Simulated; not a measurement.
# Cs2NaAlF6, a composed functional: a self-consistent calculation at fixed positions

Program: an electronic-structure code (development build), plane waves with its own PAW datasets. The cell is a known structure type with other elements put in, at an estimated volume. It was generated, and needn't be a real material.

## Input

Lengths are in Å, energies in eV and positions fractional. Keys for the starting density, mixing and convergence are left out.

```yaml
crystal:
  lattice:
    - [0.0, 4.108676, 4.108676]
    - [4.108676, 0.0, 4.108676]
    - [4.108676, 4.108676, 0.0]
  atoms:
    - { symbol: Cs, position: [0.25, 0.25, 0.25] }
    - { symbol: Cs, position: [0.75, 0.75, 0.75] }
    - { symbol: Na, position: [0.5, 0.5, 0.5] }
    - { symbol: Al, position: [0.0, 0.0, 0.0] }
    - { symbol: F, position: [0.7775, 0.2225, 0.2225] }
    - { symbol: F, position: [0.2225, 0.7775, 0.2225] }
    - { symbol: F, position: [0.2225, 0.7775, 0.7775] }
    - { symbol: F, position: [0.7775, 0.2225, 0.7775] }
    - { symbol: F, position: [0.2225, 0.2225, 0.7775] }
    - { symbol: F, position: [0.7775, 0.7775, 0.2225] }
kpoints:
  mp_grid: { grid: [2, 2, 2], shift: [0, 0, 0] }
magnetization:
  spin_polarized: false
scf:
  occupations: { method: fermi_dirac, width: 0.0984 }
hamiltonian:
  pseudopotentials: { kind: paw }
  xc: { exchange: pbesol, correlation: pbesol, exx: { coeff: 0.381 } }
basis:
  ecutwfc: 420
```

## Result

The hybrid ran on the mesh above. Its free energy and density were then corrected to a 4×4×4 mesh, by adding the change that a PBEsol run showed between the two meshes.

- Free energy: -18107.5153 eV per cell, -1810.7515 eV per atom (its zero depends on the PAW datasets)
- Valence electrons: 72
- k-points at the start of the run: 3
- Spin: not polarised

Electrons near each atom are the smooth valence density's integral over a sphere (radii in Å: Cs 1.40, Na 1.40, Al 1.40, F 0.96). The spheres may overlap, only waves up to 11 Å⁻¹ are summed, and the values aren't ionic charges.

| Atom | Electrons |
|---|---|
| Cs 1 | 6.76 |
| Cs 2 | 6.76 |
| Na 3 | 8.43 |
| Al 4 | 4.42 |
| F 5 | 6.82 |
| F 6 | 6.82 |
| F 7 | 6.82 |
| F 8 | 6.82 |
| F 9 | 6.82 |
| F 10 | 6.82 |

Long-wave Fourier components of the smooth valence density, as its integral over the cell times exp(-iG·r), in electrons:

| h k l | d, Å | Re | Im |
|---|---|---|---|
| 0 0 1 | 4.744 | 0.31 | 0.00 |
| 0 1 0 | 4.744 | 0.31 | 0.00 |
| 1 0 0 | 4.744 | 0.31 | 0.00 |
| 1 1 1 | 4.744 | 0.31 | 0.00 |
| 0 1 1 | 4.109 | 11.9 | 0.00 |
| 1 0 1 | 4.109 | 11.9 | 0.00 |
| 1 1 0 | 4.109 | 11.9 | 0.00 |
| 0 1 -1 | 2.905 | 2.88 | 0.00 |
| 1 0 -1 | 2.905 | 2.88 | 0.00 |
| 1 1 2 | 2.905 | 2.88 | 0.00 |
| 1 2 1 | 2.905 | 2.88 | 0.00 |
| 1 -1 0 | 2.905 | 2.88 | 0.00 |
| 2 1 1 | 2.905 | 2.88 | 0.00 |
| 0 1 2 | 2.478 | -7.51 | 0.00 |

This state isn't known to be the ground state.
